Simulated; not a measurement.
# NiCl2, a composed functional: a self-consistent calculation at fixed positions

Program: an electronic-structure code (development build), plane waves with its own PAW datasets. The cell is a known structure type with other elements put in, then strained and with its atoms displaced. It was generated, and needn't be a real material.

## Input

Lengths are in Å, energies in eV and positions fractional. Keys for the starting density, mixing and convergence are left out.

```yaml
crystal:
  lattice:
    - [3.639903, 0.001996, 0.001042]
    - [-1.818223, 3.146408, -0.016315]
    - [0.001479, -0.025885, 5.19651]
  atoms:
    - { symbol: Ni, position: [0.996309, 0.020453, 0.002299] }
    - { symbol: Cl, position: [0.336958, 0.667405, 0.261073] }
    - { symbol: Cl, position: [0.665683, 0.327292, 0.748181] }
kpoints:
  mp_grid: { grid: [4, 4, 2], shift: [0, 0, 0] }
magnetization:
  spin_polarized: false
scf:
  occupations: { method: fermi_dirac }
hamiltonian:
  pseudopotentials: { kind: paw }
  xc: { exchange: pbe, correlation: pbe, exx: { coeff: 0.123 } }
basis:
  ecutwfc: 420
```

## Result

The hybrid ran on the mesh above. Its free energy and density were then corrected to a 6×6×4 mesh, by adding the change that a PBE run showed between the two meshes.

- Free energy: -7999.2771 eV per cell, -2666.4257 eV per atom (its zero depends on the PAW datasets)
- Valence electrons: 32
- k-points at the start of the run: 20
- Spin: not polarised

Electrons near each atom are the smooth valence density's integral over a sphere (radii in Å: Ni 1.38, Cl 1.28). The spheres may overlap, only waves up to 11 Å⁻¹ are summed, and the values aren't ionic charges.

| Atom | Electrons |
|---|---|
| Ni 1 | 17.18 |
| Cl 2 | 6.16 |
| Cl 3 | 6.17 |

Long-wave Fourier components of the smooth valence density, as its integral over the cell times exp(-iG·r), in electrons:

| h k l | d, Å | Re | Im |
|---|---|---|---|
| 0 0 1 | 5.196 | 15.6 | -0.22 |
| 1 0 0 | 3.152 | 10.0 | 0.35 |
| 1 -1 0 | 3.150 | 9.90 | 2.18 |
| 0 1 0 | 3.147 | 10.1 | -1.83 |
| 0 1 -1 | 2.704 | 7.70 | -1.72 |
| 1 0 -1 | 2.701 | 17.9 | 0.59 |
| 1 -1 1 | 2.700 | 17.9 | 1.48 |
| 1 0 1 | 2.690 | 7.90 | 0.30 |
| 1 -1 -1 | 2.687 | 7.70 | 2.12 |
| 0 1 1 | 2.680 | 17.8 | -1.89 |
| 0 0 2 | 2.598 | 7.18 | -0.05 |
| 0 1 -2 | 2.014 | 12.0 | -0.95 |
| 1 -1 2 | 2.010 | 11.7 | 1.21 |
| 1 0 -2 | 2.009 | 11.8 | 0.61 |

A later search on this cell and these settings reached a state 163 meV per atom lower, so the state above isn't the ground state.
